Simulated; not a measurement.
# Co2P2S6, a composed functional: a self-consistent calculation at fixed positions

Program: an electronic-structure code (development build), plane waves with its own PAW datasets. The cell is a known structure type with other elements put in, at an estimated volume. It was generated, and needn't be a real material.

## Input

Lengths are in Å, energies in eV and positions fractional. Keys for the starting density, mixing and convergence are left out.

```yaml
crystal:
  lattice:
    - [2.93973747, 5.09177361, 0.0]
    - [-2.93973747, 5.09177361, 0.0]
    - [-2.93973747, 1.69725424, 6.13705221]
  atoms:
    - { symbol: Co, position: [0.3291, 0.3418, 0.9873] }
    - { symbol: Co, position: [0.67128, 0.65744, 0.01394] }
    - { symbol: P, position: [0.0567, 0.8866, 0.17] }
    - { symbol: P, position: [0.9424, 0.1152, 0.8271] }
    - { symbol: S, position: [0.7651, 0.1362, 0.2603] }
    - { symbol: S, position: [0.0987, 0.5048, 0.2603] }
    - { symbol: S, position: [0.3965, 0.8384, 0.2603] }
    - { symbol: S, position: [0.2303, 0.8648, 0.7413] }
    - { symbol: S, position: [0.9049, 0.489, 0.7413] }
    - { symbol: S, position: [0.6061, 0.1636, 0.7413] }
kpoints:
  mp_grid: { grid: [4, 4, 3], shift: [0.0, 0.5, 0.0] }
magnetization:
  spin_polarized: false
scf:
  occupations: { method: fermi_dirac, width: 0.0274 }
  lower_state_search: "off"
hamiltonian:
  pseudopotentials: { kind: paw }
  xc: { exchange: { rpbe: 0.28, b88: 0.72 }, correlation: pbesol }
basis:
  ecutwfc: 420
```

## Result

- Free energy: -17246.6081 eV per cell, -1724.6608 eV per atom (its zero depends on the PAW datasets)
- Energy extrapolated to zero smearing: -17246.5978 eV per cell
- Valence electrons: 80
- k-points at the start of the run: 24
- Spin: not polarised

Electrons near each atom are the smooth valence density's integral over a sphere (radii in Å: Co 1.39, P 1.39, S 1.32). The spheres may overlap, only waves up to 11 Å⁻¹ are summed, and the values aren't ionic charges.

| Atom | Electrons |
|---|---|
| Co 1 | 16.21 |
| Co 2 | 16.19 |
| P 3 | 6.14 |
| P 4 | 6.30 |
| S 5 | 5.53 |
| S 6 | 5.54 |
| S 7 | 5.54 |
| S 8 | 5.58 |
| S 9 | 5.57 |
| S 10 | 5.58 |

Long-wave Fourier components of the smooth valence density, as its integral over the cell times exp(-iG·r), in electrons:

| h k l | d, Å | Re | Im |
|---|---|---|---|
| 0 0 1 | 6.137 | 33.0 | -0.07 |
| 1 1 0 | 4.908 | -6.83 | -0.03 |
| 0 1 1 | 4.908 | -6.82 | 0.04 |
| 1 0 0 | 4.908 | -6.83 | 0.03 |
| 0 1 0 | 4.456 | -9.90 | -0.28 |
| 1 0 -1 | 4.456 | -9.91 | -0.28 |
| 1 1 1 | 4.456 | -9.91 | 0.28 |
| 1 1 -1 | 3.414 | -11.3 | -0.24 |
| 0 1 2 | 3.414 | -11.3 | 0.24 |
| 1 0 1 | 3.414 | -11.3 | 0.24 |
| 0 0 2 | 3.068 | 7.18 | -0.07 |
| 0 1 -1 | 2.984 | -17.0 | -0.09 |
| 1 0 -2 | 2.984 | -17.0 | -0.10 |
| 1 1 2 | 2.984 | -17.0 | 0.10 |

This state isn't known to be the ground state.
